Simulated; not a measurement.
# Tl4O2, PBE: a self-consistent calculation at fixed positions

Program: an electronic-structure code (development build), plane waves with its own PAW datasets. The cell is strained, with displaced atoms. It was generated, and needn't be a real material.

## Input

Lengths are in Å, energies in eV and positions fractional. Keys for the starting density, mixing and convergence are left out.

```yaml
crystal:
  lattice:
    - [1.78526, 3.078329, -0.002905]
    - [-1.748684, 3.057212, 0.001324]
    - [-0.027363, -2.048456, 12.700719]
  atoms:
    - { symbol: Tl, position: [0.26642, 0.309383, 0.87184] }
    - { symbol: Tl, position: [0.724941, 0.731953, 0.139138] }
    - { symbol: Tl, position: [0.109358, 0.134223, 0.363395] }
    - { symbol: Tl, position: [0.88635, 0.895389, 0.625601] }
    - { symbol: O, position: [0.415622, 0.404815, 0.244115] }
    - { symbol: O, position: [0.594075, 0.596011, 0.74607] }
kpoints:
  mp_grid: { grid: [6, 6, 2], shift: [0.5, 0.0, 0.0] }
magnetization:
  spin_polarized: false
scf:
  occupations: { method: cold, width: 0.2241 }
  lower_state_search: "off"
hamiltonian:
  pseudopotentials: { kind: paw }
  xc: pbe
basis:
  ecutwfc: 420
```

## Result

- Free energy: -46909.7036 eV per cell, -7818.2839 eV per atom (its zero depends on the PAW datasets)
- Energy extrapolated to zero smearing: -46909.7036 eV per cell
- Valence electrons: 64
- k-points at the start of the run: 36
- Spin: not polarised

Electrons near each atom are the smooth valence density's integral over a sphere (radii in Å: Tl 1.40, O 0.95). The spheres may overlap, only waves up to 11 Å⁻¹ are summed, and the values aren't ionic charges.

| Atom | Electrons |
|---|---|
| Tl 1 | 11.18 |
| Tl 2 | 11.26 |
| Tl 3 | 11.22 |
| Tl 4 | 11.19 |
| O 5 | 5.55 |
| O 6 | 5.50 |

Long-wave Fourier components of the smooth valence density, as its integral over the cell times exp(-iG·r), in electrons:

| h k l | d, Å | Re | Im |
|---|---|---|---|
| 0 0 1 | 12.700 | -0.21 | -1.14 |
| 0 0 2 | 6.350 | -15.3 | -0.69 |
| 0 0 3 | 4.233 | -0.72 | 2.94 |
| 0 0 4 | 3.175 | -19.2 | 1.08 |
| 1 0 0 | 3.067 | 1.20 | 0.35 |
| 1 1 -1 | 3.058 | -4.20 | -0.18 |
| 1 0 -1 | 3.040 | -7.47 | -0.98 |
| 0 1 0 | 3.037 | -0.68 | -0.49 |
| 1 1 0 | 3.028 | -7.72 | 1.08 |
| 0 1 -1 | 3.007 | -7.15 | 0.99 |
| 1 0 1 | 2.927 | -9.44 | -0.70 |
| 1 1 -2 | 2.920 | -10.7 | 2.12 |
| 0 1 1 | 2.903 | -11.0 | -0.58 |
| 1 0 -2 | 2.856 | -14.4 | -1.37 |

This state isn't known to be the ground state.
